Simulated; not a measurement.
# BH3, a composed functional: a self-consistent calculation at fixed positions

Program: an electronic-structure code (development build), plane waves with its own PAW datasets. The system is an isolated atom, molecule or cluster in a periodic box.

## Input

Lengths are in Å, energies in eV and positions fractional. Keys for the starting density, mixing and convergence are left out.

```yaml
crystal:
  lattice:
    - [9.810634, 0.0, 0.0]
    - [0.0, 10.049243, 0.0]
    - [0.0, 0.0, 8.901174]
  atoms:
    - { symbol: B, position: [0.495750266, 0.52107886, 0.504824917] }
    - { symbol: H, position: [0.485437115, 0.399367097, 0.450877294] }
    - { symbol: H, position: [0.409080318, 0.600632903, 0.50896619] }
    - { symbol: H, position: [0.590919682, 0.548020197, 0.549122706] }
kpoints:
  mp_grid: { grid: [1, 1, 1], shift: [0.0, 0.0, 0.0] }
magnetization:
  spin_polarized: false
scf:
  occupations: { method: gaussian, width: 0.1423 }
  lower_state_search: "off"
hamiltonian:
  pseudopotentials: { kind: paw }
  xc: { exchange: r2scan, correlation: pbesol }
basis:
  ecutwfc: 500
```

## Result

- Free energy: -204.4660 eV per cell, -51.1165 eV per atom (its zero depends on the PAW datasets)
- Energy extrapolated to zero smearing: -204.4660 eV per cell
- Valence electrons: 6
- k-points at the start of the run: 1
- Spin: not polarised

Electrons near each atom are the smooth valence density's integral over a sphere (radii in Å: B 1.15, H 0.66). The spheres may overlap, only waves up to 11 Å⁻¹ are summed, and the values aren't ionic charges.

| Atom | Electrons |
|---|---|
| B 1 | 3.20 |
| H 2 | 0.71 |
| H 3 | 0.82 |
| H 4 | 0.94 |

Long-wave Fourier components of the smooth valence density, as its integral over the cell times exp(-iG·r), in electrons:

| h k l | d, Å | Re | Im |
|---|---|---|---|
| 0 1 0 | 10.049 | -5.22 | 0.63 |
| 1 0 0 | 9.811 | -5.33 | -0.17 |
| 0 0 1 | 8.901 | -5.54 | 0.13 |
| 1 1 0 | 7.020 | 4.76 | -0.40 |
| 1 -1 0 | 7.020 | 4.52 | 0.54 |
| 0 1 1 | 6.663 | 4.49 | -0.75 |
| 0 1 -1 | 6.663 | 5.17 | -0.46 |
| 1 0 1 | 6.592 | 4.73 | 0.10 |
| 1 0 -1 | 6.592 | 5.12 | 0.25 |
| 1 1 1 | 5.512 | -3.93 | 0.45 |
| 1 1 -1 | 5.512 | -4.90 | 0.30 |
| 1 -1 1 | 5.512 | -4.31 | -0.42 |
| 1 -1 -1 | 5.512 | -4.05 | -0.65 |
| 0 2 0 | 5.025 | 3.35 | -1.04 |

This state isn't known to be the ground state.
